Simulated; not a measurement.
# Pd4In4Eu4, PBE: a self-consistent calculation at fixed positions

Program: an electronic-structure code (development build), plane waves with its own PAW datasets. The cell is strained, with displaced atoms. It was generated, and needn't be a real material.

## Input

Lengths are in Å, energies in eV and positions fractional. Keys for the starting density, mixing and convergence are left out.

```yaml
crystal:
  lattice:
    - [7.346569, 0.253484, -0.029263]
    - [0.151398, 4.524724, -0.076935]
    - [-0.033393, -0.146993, 8.939111]
  atoms:
    - { symbol: Pd, position: [0.137377, 0.226266, 0.052702] }
    - { symbol: Pd, position: [0.355576, 0.744125, 0.575601] }
    - { symbol: Pd, position: [0.639072, 0.266813, 0.449879] }
    - { symbol: Pd, position: [0.846229, 0.744752, 0.935048] }
    - { symbol: In, position: [0.282484, 0.28195, 0.375603] }
    - { symbol: In, position: [0.229807, 0.755835, 0.877655] }
    - { symbol: In, position: [0.77251, 0.221948, 0.122429] }
    - { symbol: In, position: [0.715087, 0.76792, 0.629313] }
    - { symbol: Eu, position: [0.043029, 0.245123, 0.675448] }
    - { symbol: Eu, position: [0.464695, 0.760465, 0.178559] }
    - { symbol: Eu, position: [0.539211, 0.229733, 0.82016] }
    - { symbol: Eu, position: [0.961814, 0.740731, 0.329065] }
kpoints:
  mp_grid: { grid: [3, 4, 2], shift: [0.0, 0.5, 0.0] }
magnetization:
  spin_polarized: false
scf:
  occupations: { method: fermi_dirac }
  lower_state_search: "off"
hamiltonian:
  pseudopotentials: { kind: paw }
  xc: pbe
basis:
  ecutwfc: 420
```

## Result

- Free energy: -85328.4520 eV per cell, -7110.7043 eV per atom (its zero depends on the PAW datasets)
- Energy extrapolated to zero smearing: -85326.6753 eV per cell
- Valence electrons: 192
- k-points at the start of the run: 12
- Spin: not polarised

Electrons near each atom are the smooth valence density's integral over a sphere (radii in Å: Pd 1.40, In 1.40, Eu 1.40). The spheres may overlap, only waves up to 11 Å⁻¹ are summed, and the values aren't ionic charges.

| Atom | Electrons |
|---|---|
| Pd 1 | 17.16 |
| Pd 2 | 17.19 |
| Pd 3 | 17.17 |
| Pd 4 | 17.15 |
| In 5 | 11.58 |
| In 6 | 11.59 |
| In 7 | 11.57 |
| In 8 | 11.62 |
| Eu 9 | 14.70 |
| Eu 10 | 14.71 |
| Eu 11 | 14.74 |
| Eu 12 | 14.70 |

Long-wave Fourier components of the smooth valence density, as its integral over the cell times exp(-iG·r), in electrons:

| h k l | d, Å | Re | Im |
|---|---|---|---|
| 0 0 1 | 8.935 | -0.17 | 4.28 |
| 1 0 0 | 7.334 | -2.61 | 0.55 |
| 1 0 -1 | 5.686 | 16.8 | 1.86 |
| 1 0 1 | 5.652 | 17.9 | -0.67 |
| 0 1 0 | 4.515 | 2.98 | 0.54 |
| 0 0 2 | 4.468 | 12.0 | -1.33 |
| 0 1 -1 | 4.085 | 11.3 | -1.57 |
| 0 1 1 | 3.977 | 1.99 | 2.74 |
| 1 1 0 | 3.967 | -0.29 | 0.33 |
| 1 0 -2 | 3.826 | 4.71 | -1.20 |
| 1 0 2 | 3.805 | -0.80 | 3.76 |
| 1 -1 0 | 3.734 | 0.71 | 2.35 |
| 1 1 -1 | 3.670 | -11.9 | -3.69 |
| 2 0 0 | 3.667 | -5.97 | -2.02 |

This state isn't known to be the ground state.
